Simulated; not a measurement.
# F2Ba2O2Fe, r2SCAN with spin-orbit coupling: a self-consistent calculation at fixed positions

Program: an electronic-structure code (development build), plane waves with its own PAW datasets. The cell is a known structure type with other elements put in, at an estimated volume. It was generated, and needn't be a real material.

## Input

Lengths are in Å, energies in eV and positions fractional. Keys for the starting density, mixing and convergence are left out.

```yaml
crystal:
  lattice:
    - [0.0, 4.094851, 0.0]
    - [4.094851, 0.0, 0.0]
    - [2.047425, 2.047425, -6.946696]
  atoms:
    - { symbol: F, position: [0.75, 0.25, 0.5] }
    - { symbol: F, position: [0.25, 0.75, 0.5] }
    - { symbol: Ba, position: [0.3652, 0.3652, 0.2696] }
    - { symbol: Ba, position: [0.6348, 0.6348, 0.7304] }
    - { symbol: O, position: [0.5, 0.0, 0.0] }
    - { symbol: O, position: [0.0, 0.5, 0.0] }
    - { symbol: Fe, position: [0.0, 0.0, 0.0], spin: 4, spin_axis: [0.27205, 0.27205, -0.92303] }
kpoints:
  mp_grid: { grid: [5, 5, 3], shift: [0.5, 0.5, 0.5] }
magnetization:
  noncollinear: true
  spin_orbit: true
scf:
  occupations: { method: fermi_dirac, width: 0.0283 }
hamiltonian:
  pseudopotentials: { kind: paw_fr }
  xc: r2scan
basis:
  ecutwfc: 500
```

## Result

- Free energy: -19152.8793 eV per cell, -2736.1256 eV per atom (its zero depends on the PAW datasets)
- Energy extrapolated to zero smearing: -19152.8781 eV per cell
- Valence electrons: 62
- k-points at the start of the run: 24
- Spin: spinor wavefunctions
- Total spin moment of the cell: about (1.1, 1.1, -3.6) μB

Electrons near each atom are the smooth valence density's integral over a sphere (radii in Å: F 0.96, Ba 1.40, O 0.95, Fe 1.40). The spheres may overlap, only waves up to 11 Å⁻¹ are summed, and the values aren't ionic charges. The spin moments are the program's own, under a smooth weight round each atom that overlaps its neighbours', so an atom can show some of a neighbour's spin and they needn't add up to the total.

| Atom | Electrons | Spin moment (x, y, z), μB |
|---|---|---|
| F 1 | 6.75 | 0.00, 0.00, 0.00 |
| F 2 | 6.75 | 0.00, 0.00, 0.00 |
| Ba 3 | 7.42 | 0.00, 0.00, 0.00 |
| Ba 4 | 7.42 | 0.00, 0.00, 0.00 |
| O 5 | 5.69 | 0.10, 0.10, -0.36 |
| O 6 | 5.69 | 0.10, 0.10, -0.36 |
| Fe 7 | 15.46 | 0.93, 0.93, -3.15 |

Long-wave Fourier components of the smooth valence density, as its integral over the cell times exp(-iG·r), in electrons:

| h k l | d, Å | Re | Im |
|---|---|---|---|
| 0 0 1 | 6.947 | 10.9 | 0.00 |
| 0 1 0 | 3.928 | 5.86 | 0.00 |
| 1 0 0 | 3.928 | 5.86 | 0.00 |
| 0 1 1 | 3.928 | 5.86 | 0.00 |
| 1 0 1 | 3.928 | 5.86 | 0.00 |
| 0 0 2 | 3.473 | 25.5 | 0.00 |
| 0 1 -1 | 3.068 | 17.4 | 0.00 |
| 1 0 -1 | 3.068 | 17.4 | 0.00 |
| 0 1 2 | 3.068 | 17.4 | 0.00 |
| 1 0 2 | 3.068 | 17.4 | 0.00 |
| 1 -1 0 | 2.896 | -2.29 | 0.00 |
| 1 1 1 | 2.896 | -2.29 | 0.00 |
| 1 1 0 | 2.673 | 11.9 | 0.00 |
| 1 -1 1 | 2.673 | 11.9 | 0.00 |

This state isn't known to be the ground state.
